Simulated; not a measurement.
# P2Tb, LDA: a self-consistent calculation at fixed positions

Program: an electronic-structure code (development build), plane waves with its own PAW datasets. The cell is a known structure type with other elements put in, at an estimated volume. It was generated, and needn't be a real material.

## Input

Lengths are in Å, energies in eV and positions fractional. Keys for the starting density, mixing and convergence are left out.

```yaml
crystal:
  lattice:
    - [3.964146, 0.0, 0.0]
    - [-1.982073, 3.433054, 0.0]
    - [0.0, 0.0, 4.253953]
  atoms:
    - { symbol: P, position: [0.3333, 0.6667, 0.5] }
    - { symbol: P, position: [0.6666, 0.3333, 0.5] }
    - { symbol: Tb, position: [0.0, 0.0, 0.0] }
kpoints:
  mp_grid: { grid: [5, 5, 4], shift: [0.0, 0.0, 0.0] }
magnetization:
  spin_polarized: false
scf:
  occupations: { method: fermi_dirac }
  lower_state_search: "off"
hamiltonian:
  pseudopotentials: { kind: paw }
  xc: lda
basis:
  ecutwfc: 420
```

## Result

- Free energy: -11183.3917 eV per cell, -3727.7972 eV per atom (its zero depends on the PAW datasets)
- Energy extrapolated to zero smearing: -11183.0112 eV per cell
- Valence electrons: 29
- k-points at the start of the run: 27
- Spin: not polarised

Electrons near each atom are the smooth valence density's integral over a sphere (radii in Å: P 1.39, Tb 1.40). The spheres may overlap, only waves up to 11 Å⁻¹ are summed, and the values aren't ionic charges.

| Atom | Electrons |
|---|---|
| P 1 | 4.81 |
| P 2 | 4.81 |
| Tb 3 | 16.89 |

Long-wave Fourier components of the smooth valence density, as its integral over the cell times exp(-iG·r), in electrons:

| h k l | d, Å | Re | Im |
|---|---|---|---|
| 0 0 1 | 4.254 | 8.43 | 0.00 |
| 0 1 0 | 3.433 | 10.5 | 0.00 |
| 1 0 0 | 3.433 | 10.5 | 0.00 |
| 1 -1 0 | 3.433 | 10.5 | 0.00 |
| 0 1 1 | 2.672 | 11.9 | 0.00 |
| 0 1 -1 | 2.672 | 11.9 | 0.00 |
| 1 0 1 | 2.672 | 11.9 | 0.00 |
| 1 0 -1 | 2.672 | 11.9 | 0.00 |
| 1 -1 1 | 2.672 | 11.9 | 0.00 |
| 1 -1 -1 | 2.672 | 11.9 | 0.00 |
| 0 0 2 | 2.127 | 9.19 | 0.00 |
| 1 1 0 | 1.982 | 8.34 | 0.00 |
| 1 -2 0 | 1.982 | 8.34 | 0.00 |
| 2 -1 0 | 1.982 | 8.33 | 0.00 |

This state isn't known to be the ground state.
